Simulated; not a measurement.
# NiO3La, a composed functional: a self-consistent calculation at fixed positions

Program: an electronic-structure code (development build), plane waves with its own PAW datasets. The cell is a known structure type with other elements put in, at an estimated volume. It was generated, and needn't be a real material.

## Input

Lengths are in Å, energies in eV and positions fractional. Keys for the starting density, mixing and convergence are left out.

```yaml
crystal:
  lattice:
    - [3.883181, 0.0, 0.0]
    - [0.0, 3.883181, 0.0]
    - [0.0, 0.0, 3.883181]
  atoms:
    - { symbol: Ni, position: [0.5, 0.5, 0.5], spin: 2.0 }
    - { symbol: O, position: [0.5, 0.5, 0.0] }
    - { symbol: O, position: [0.0, 0.5, 0.5] }
    - { symbol: O, position: [0.5, 0.0, 0.5] }
    - { symbol: La, position: [0.0, 0.0, 0.0] }
kpoints:
  mp_grid: { grid: [5, 5, 5], shift: [0, 0, 0] }
magnetization:
  spin_polarized: true
scf:
  occupations: { method: fermi_dirac }
hamiltonian:
  pseudopotentials: { kind: paw }
  xc:
    exchange: pbe
    correlation: pbe
    exx: { coeff: 0.254, omega: 0.209 }
basis:
  ecutwfc: 420
```

## Result

- Free energy: -13797.2424 eV per cell, -2759.4485 eV per atom (its zero depends on the PAW datasets)
- Energy extrapolated to zero smearing: -13797.2341 eV per cell
- Valence electrons: 47
- k-points at the start of the run: 10
- Spin: collinear
- Total spin moment of the cell: about 0.1 μB

Electrons near each atom are the smooth valence density's integral over a sphere (radii in Å: Ni 1.38, O 0.95, La 1.40). The spheres may overlap, only waves up to 11 Å⁻¹ are summed, and the values aren't ionic charges. The spin moments are the program's own, from other spheres that don't overlap.

| Atom | Electrons | Spin moment, μB |
|---|---|---|
| Ni 1 | 18.54 | 0.16 |
| O 2 | 5.69 | -0.02 |
| O 3 | 5.69 | -0.02 |
| O 4 | 5.69 | -0.02 |
| La 5 | 7.99 | 0.00 |

Long-wave Fourier components of the smooth valence density, as its integral over the cell times exp(-iG·r), in electrons:

| h k l | d, Å | Re | Im |
|---|---|---|---|
| 0 0 1 | 3.883 | -14.3 | 0.00 |
| 0 1 0 | 3.883 | -14.3 | 0.00 |
| 1 0 0 | 3.883 | -14.3 | 0.00 |
| 0 1 1 | 2.746 | 12.0 | 0.00 |
| 0 1 -1 | 2.746 | 12.0 | 0.00 |
| 1 0 1 | 2.746 | 12.0 | 0.00 |
| 1 0 -1 | 2.746 | 12.0 | 0.00 |
| 1 1 0 | 2.746 | 12.0 | 0.00 |
| 1 -1 0 | 2.746 | 12.0 | 0.00 |
| 1 1 1 | 2.242 | 1.19 | 0.00 |
| 1 1 -1 | 2.242 | 1.19 | 0.00 |
| 1 -1 1 | 2.242 | 1.19 | 0.00 |
| 1 -1 -1 | 2.242 | 1.19 | 0.00 |
| 0 0 2 | 1.942 | 20.1 | 0.00 |

A later search on this cell and these settings reached a state 105 meV per atom lower, so the state above isn't the ground state.
